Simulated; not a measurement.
# Mg2Si2O6, r2SCANh: a self-consistent calculation at fixed positions

Program: an electronic-structure code (development build), plane waves with its own PAW datasets. The cell is strained, with displaced atoms. It was generated, and needn't be a real material. It carries a charge of -1 e.

## Input

Lengths are in Å, energies in eV and positions fractional. Keys for the starting density, mixing and convergence are left out.

```yaml
crystal:
  lattice:
    - [2.392072, 4.18672, -0.010741]
    - [-2.409108, 4.196557, -0.001603]
    - [-2.412162, 1.395316, 4.616269]
  atoms:
    - { symbol: Mg, position: [0.309086, 0.311993, 0.036655] }
    - { symbol: Mg, position: [0.624751, 0.683073, 0.9393] }
    - { symbol: Si, position: [0.182781, 0.648857, 0.482622] }
    - { symbol: Si, position: [0.880561, 0.296357, 0.53021] }
    - { symbol: O, position: [0.52188, 0.206758, 0.736849] }
    - { symbol: O, position: [0.164001, 0.894693, 0.688448] }
    - { symbol: O, position: [0.979908, 0.463347, 0.740061] }
    - { symbol: O, position: [0.472957, 0.719079, 0.339769] }
    - { symbol: O, position: [0.763184, 0.194859, 0.289353] }
    - { symbol: O, position: [0.01375, 0.492985, 0.308299] }
kpoints:
  mp_grid: { grid: [3, 3, 2], shift: [0, 0, 0] }
magnetization:
  spin_polarized: false
scf:
  occupations: { method: cold, width: 0.1222 }
hamiltonian:
  pseudopotentials: { kind: paw }
  xc: r2scanh
total_charge: -1
basis:
  ecutwfc: 500
```

## Result

The hybrid ran on the mesh above. Its free energy and density were then corrected to a 5×5×4 mesh, by adding the change that an r2SCAN run showed between the two meshes.

- Free energy: -8536.8069 eV per cell, -853.6807 eV per atom (its zero depends on the PAW datasets)
- Valence electrons: 65
- k-points at the start of the run: 10
- Spin: not polarised

Electrons near each atom are the smooth valence density's integral over a sphere (radii in Å: Mg 1.40, Si 1.40, O 0.95). The spheres may overlap, only waves up to 11 Å⁻¹ are summed, and the values aren't ionic charges.

| Atom | Electrons |
|---|---|
| Mg 1 | 9.86 |
| Mg 2 | 9.73 |
| Si 3 | 5.89 |
| Si 4 | 8.27 |
| O 5 | 5.95 |
| O 6 | 6.13 |
| O 7 | 6.00 |
| O 8 | 6.00 |
| O 9 | 5.92 |
| O 10 | 6.12 |

Long-wave Fourier components of the smooth valence density, as the integral over the cell of the density times exp(-iG·r), in electrons:

| h k l | d, Å | Re | Im |
|---|---|---|---|
| 0 0 1 | 4.614 | 2.60 | 2.22 |
| 1 1 0 | 4.015 | -5.90 | -3.78 |
| 0 1 1 | 3.998 | -5.10 | 1.26 |
| 1 0 0 | 3.978 | -3.32 | -1.38 |
| 1 1 1 | 3.581 | -10.7 | -1.35 |
| 1 0 -1 | 3.572 | -11.8 | -0.91 |
| 0 1 0 | 3.571 | -11.0 | -3.27 |
| 1 1 -1 | 2.672 | -9.11 | 2.77 |
| 0 1 2 | 2.666 | -9.96 | -1.95 |
| 1 0 1 | 2.654 | -5.49 | -0.70 |
| 1 2 1 | 2.419 | 1.37 | 4.77 |
| 2 1 0 | 2.411 | 3.16 | 3.26 |
| 1 -1 -1 | 2.401 | 4.11 | -0.86 |
| 1 0 -2 | 2.309 | 0.77 | 0.48 |

This state isn't known to be the ground state.
